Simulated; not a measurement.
# Ni2Bi2As12, r2SCAN +U: a self-consistent calculation at fixed positions

Program: an electronic-structure code (development build), plane waves with its own PAW datasets. The cell is a known structure type with other elements put in, then strained and with its atoms displaced. It was generated, and needn't be a real material.

## Input

Lengths are in Å, energies in eV and positions fractional. Keys for the starting density, mixing and convergence are left out.

```yaml
crystal:
  lattice:
    - [7.814437, -0.076472, -0.030021]
    - [-2.942095, 7.543287, -0.080111]
    - [-0.574597, -2.294583, 5.925703]
  atoms:
    - { symbol: Ni, position: [0.360301, 0.734227, 0.826985] }
    - { symbol: Ni, position: [0.63454, 0.267674, 0.173041] }
    - { symbol: Bi, position: [0.23393, 0.965886, 0.398999] }
    - { symbol: Bi, position: [0.76645, 0.035172, 0.589277] }
    - { symbol: As, position: [0.185666, 0.389381, 0.159924] }
    - { symbol: As, position: [0.812349, 0.612806, 0.841731] }
    - { symbol: As, position: [0.505948, 0.045158, 0.761179] }
    - { symbol: As, position: [0.50372, 0.95454, 0.233143] }
    - { symbol: As, position: [0.226364, 0.626397, 0.408142] }
    - { symbol: As, position: [0.768597, 0.374973, 0.585919] }
    - { symbol: As, position: [0.223611, 0.420338, 0.856622] }
    - { symbol: As, position: [0.760578, 0.570502, 0.139203] }
    - { symbol: As, position: [0.908702, 0.185152, 0.083112] }
    - { symbol: As, position: [0.081858, 0.800578, 0.912201] }
    - { symbol: As, position: [0.345193, 0.272208, 0.263276] }
    - { symbol: As, position: [0.65692, 0.728244, 0.724371] }
kpoints:
  mp_grid: { grid: [3, 3, 3], shift: [0.5, 0.5, 0.5] }
magnetization:
  spin_polarized: false
scf:
  occupations: { method: fermi_dirac }
  lower_state_search: "off"
hamiltonian:
  pseudopotentials: { kind: paw }
  xc: r2scan
  hubbard:
    projectors: all-electron-ortho-atomic
    sites: [{ species: Ni, l: d, u: 5.16, j: 0.5 }]
basis:
  ecutwfc: 500
```

## Result

- Free energy: -94865.1154 eV per cell, -5929.0697 eV per atom (its zero depends on the PAW datasets)
- Energy extrapolated to zero smearing: -94864.9482 eV per cell
- Valence electrons: 246
- k-points at the start of the run: 14
- Spin: not polarised

Electrons near each atom are the smooth valence density's integral over a sphere (radii in Å: Ni 1.38, Bi 1.40, As 1.40). The spheres may overlap, only waves up to 11 Å⁻¹ are summed, and the values aren't ionic charges.

| Atom | Electrons |
|---|---|
| Ni 1 | 17.74 |
| Ni 2 | 17.82 |
| Bi 3 | 12.96 |
| Bi 4 | 13.00 |
| As 5 | 15.97 |
| As 6 | 16.03 |
| As 7 | 14.24 |
| As 8 | 14.25 |
| As 9 | 14.61 |
| As 10 | 14.56 |
| As 11 | 14.28 |
| As 12 | 14.27 |
| As 13 | 14.32 |
| As 14 | 14.49 |
| As 15 | 14.52 |
| As 16 | 14.49 |

Eigenvalues of the Hubbard occupation matrices (for one spin):

- Ni 1 3d: 0.75 0.78 0.97 0.97 0.97
- Ni 2 3d: 0.77 0.77 0.96 0.97 0.97

Long-wave Fourier components of the smooth valence density, as its integral over the cell times exp(-iG·r), in electrons:

| h k l | d, Å | Re | Im |
|---|---|---|---|
| 1 0 0 | 7.052 | -21.3 | 1.54 |
| 0 1 0 | 6.971 | -10.6 | -0.06 |
| 1 -1 0 | 6.527 | -36.7 | 0.11 |
| 0 0 1 | 5.895 | 25.5 | -0.78 |
| 0 1 -1 | 5.663 | 31.8 | -0.13 |
| 1 0 -1 | 5.154 | 30.0 | -2.10 |
| 1 -1 1 | 4.697 | -5.08 | -0.88 |
| 1 1 -1 | 4.179 | -19.0 | 2.06 |
| 1 1 0 | 4.156 | -9.65 | 1.59 |
| 1 -1 -1 | 4.111 | 22.9 | 0.19 |
| 1 0 1 | 4.078 | -6.83 | 0.94 |
| 2 -1 0 | 3.876 | 54.0 | 2.22 |
| 0 1 1 | 3.849 | -63.5 | -0.79 |
| 1 -2 0 | 3.835 | -30.8 | 2.90 |

This state isn't known to be the ground state.
